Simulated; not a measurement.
# Tb2Zn4, r2SCAN +U: a self-consistent calculation at fixed positions

Program: an electronic-structure code (development build), plane waves with its own PAW datasets. The cell is a known structure type with other elements put in, then strained and with its atoms displaced. It was generated, and needn't be a real material.

## Input

Lengths are in Å, energies in eV and positions fractional. Keys for the starting density, mixing and convergence are left out.

```yaml
crystal:
  lattice:
    - [-0.000412, 3.905252, 3.877181]
    - [3.895722, -0.012495, 3.889264]
    - [3.845522, 3.867134, 0.037706]
  atoms:
    - { symbol: Tb, position: [0.963884, 0.030272, 0.025035], spin: 6.0 }
    - { symbol: Tb, position: [0.267788, 0.271659, 0.222003], spin: -6.0 }
    - { symbol: Zn, position: [0.588343, 0.639718, 0.615923], spin: 0.0 }
    - { symbol: Zn, position: [0.128731, 0.607104, 0.636231], spin: 0.0 }
    - { symbol: Zn, position: [0.660631, 0.647878, 0.119098], spin: 0.0 }
    - { symbol: Zn, position: [0.59819, 0.153165, 0.631959], spin: 0.0 }
kpoints:
  mp_grid: { grid: [4, 4, 4], shift: [0.0, 0.0, 0.0] }
magnetization:
  spin_polarized: true
scf:
  occupations: { method: tetrahedron }
hamiltonian:
  pseudopotentials: { kind: paw }
  xc: r2scan
  hubbard:
    projectors: all-electron-ortho-atomic
    sites: [{ species: Tb, l: f, u_eff: 7.05 }]
basis:
  ecutwfc: 500
```

## Result

- Free energy: -33217.8593 eV per cell, -5536.3099 eV per atom (its zero depends on the PAW datasets)
- Valence electrons: 86
- k-points at the start of the run: 36
- Spin: collinear
- Total spin moment of the cell: about 0.0 μB

Electrons near each atom are the smooth valence density's integral over a sphere (radii in Å: Tb 1.40, Zn 1.40). The spheres may overlap, only waves up to 11 Å⁻¹ are summed, and the values aren't ionic charges. The spin moments are the program's own, from other spheres that don't overlap.

| Atom | Electrons | Spin moment, μB |
|---|---|---|
| Tb 1 | 16.72 | 6.19 |
| Tb 2 | 16.75 | -6.19 |
| Zn 3 | 11.41 | 0.00 |
| Zn 4 | 11.40 | 0.00 |
| Zn 5 | 11.41 | 0.00 |
| Zn 6 | 11.40 | 0.00 |

Long-wave Fourier components of the smooth valence density, as the integral over the cell of the density times exp(-iG·r), in electrons:

| h k l | d, Å | Re | Im |
|---|---|---|---|
| 0 1 0 | 4.504 | -2.23 | -3.44 |
| 1 0 0 | 4.485 | -2.62 | 1.17 |
| 1 1 1 | 4.485 | -2.38 | 2.78 |
| 0 0 1 | 4.427 | 3.43 | -1.77 |
| 1 0 1 | 3.892 | 6.62 | 0.33 |
| 0 1 1 | 3.870 | 2.37 | -5.47 |
| 1 1 0 | 3.864 | -2.55 | 4.56 |
| 1 -1 0 | 2.763 | 20.4 | 4.86 |
| 1 2 1 | 2.752 | 19.8 | -7.05 |
| 2 1 1 | 2.752 | 20.4 | -7.42 |
| 0 1 -1 | 2.733 | 20.5 | -0.82 |
| 1 1 2 | 2.727 | 21.1 | -2.64 |
| 1 0 -1 | 2.717 | 19.7 | 5.71 |
| 2 0 1 | 2.354 | 13.6 | 27.1 |

This state isn't known to be the ground state. An open f shell has many self-consistent states, and a run often ends in a higher one.
